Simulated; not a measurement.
# Br6TeK2, r2SCAN: a self-consistent calculation at fixed positions

Program: an electronic-structure code (development build), plane waves with its own PAW datasets. The cell matches entry 1534441 of the Crystallography Open Database, at 1.012 times its volume per atom.

## Input

Lengths are in Å, energies in eV and positions fractional. Keys for the starting density, mixing and convergence are left out.

```yaml
crystal:
  lattice:
    - [0.0, 5.411866, 5.411866]
    - [5.411866, 0.0, 5.411866]
    - [5.411866, 5.411866, 0.0]
  atoms:
    - { symbol: Br, position: [0.7518, 0.2482, 0.2482] }
    - { symbol: Br, position: [0.2482, 0.7518, 0.2482] }
    - { symbol: Br, position: [0.2482, 0.7518, 0.7518] }
    - { symbol: Br, position: [0.7518, 0.2482, 0.7518] }
    - { symbol: Br, position: [0.2482, 0.2482, 0.7518] }
    - { symbol: Br, position: [0.7518, 0.7518, 0.2482] }
    - { symbol: Te, position: [0.0, 0.0, 0.0] }
    - { symbol: K, position: [0.25, 0.25, 0.25] }
    - { symbol: K, position: [0.75, 0.75, 0.75] }
kpoints:
  mp_grid: { grid: [3, 3, 3], shift: [0.0, 0.0, 0.0] }
magnetization:
  spin_polarized: false
scf:
  occupations: { method: gaussian, width: 0.0218 }
  lower_state_search: "off"
hamiltonian:
  pseudopotentials: { kind: paw }
  xc: r2scan
basis:
  ecutwfc: 500
```

## Result

- Free energy: -26847.1518 eV per cell, -2983.0169 eV per atom (its zero depends on the PAW datasets)
- Energy extrapolated to zero smearing: -26847.1518 eV per cell
- Valence electrons: 76
- k-points at the start of the run: 4
- Spin: not polarised

Electrons near each atom are the smooth valence density's integral over a sphere (radii in Å: Br 1.40, Te 1.40, K 1.40). The spheres may overlap, only waves up to 11 Å⁻¹ are summed, and the values aren't ionic charges.

| Atom | Electrons |
|---|---|
| Br 1 | 6.07 |
| Br 2 | 6.07 |
| Br 3 | 6.07 |
| Br 4 | 6.07 |
| Br 5 | 6.07 |
| Br 6 | 6.07 |
| Te 7 | 13.84 |
| K 8 | 7.77 |
| K 9 | 7.77 |

Long-wave Fourier components of the smooth valence density, as its integral over the cell times exp(-iG·r), in electrons:

| h k l | d, Å | Re | Im |
|---|---|---|---|
| 0 0 1 | 6.249 | 14.0 | 0.00 |
| 0 1 0 | 6.249 | 14.0 | 0.00 |
| 1 0 0 | 6.249 | 14.0 | 0.00 |
| 1 1 1 | 6.249 | 14.0 | 0.00 |
| 0 1 1 | 5.412 | 9.49 | 0.00 |
| 1 0 1 | 5.412 | 9.49 | 0.00 |
| 1 1 0 | 5.412 | 9.49 | 0.00 |
| 0 1 -1 | 3.827 | 14.6 | 0.00 |
| 1 0 -1 | 3.827 | 14.6 | 0.00 |
| 1 1 2 | 3.827 | 14.6 | 0.00 |
| 1 2 1 | 3.827 | 14.6 | 0.00 |
| 1 -1 0 | 3.827 | 14.6 | 0.00 |
| 2 1 1 | 3.827 | 14.6 | 0.00 |
| 1 1 -1 | 3.264 | 9.76 | 0.00 |

This state isn't known to be the ground state.
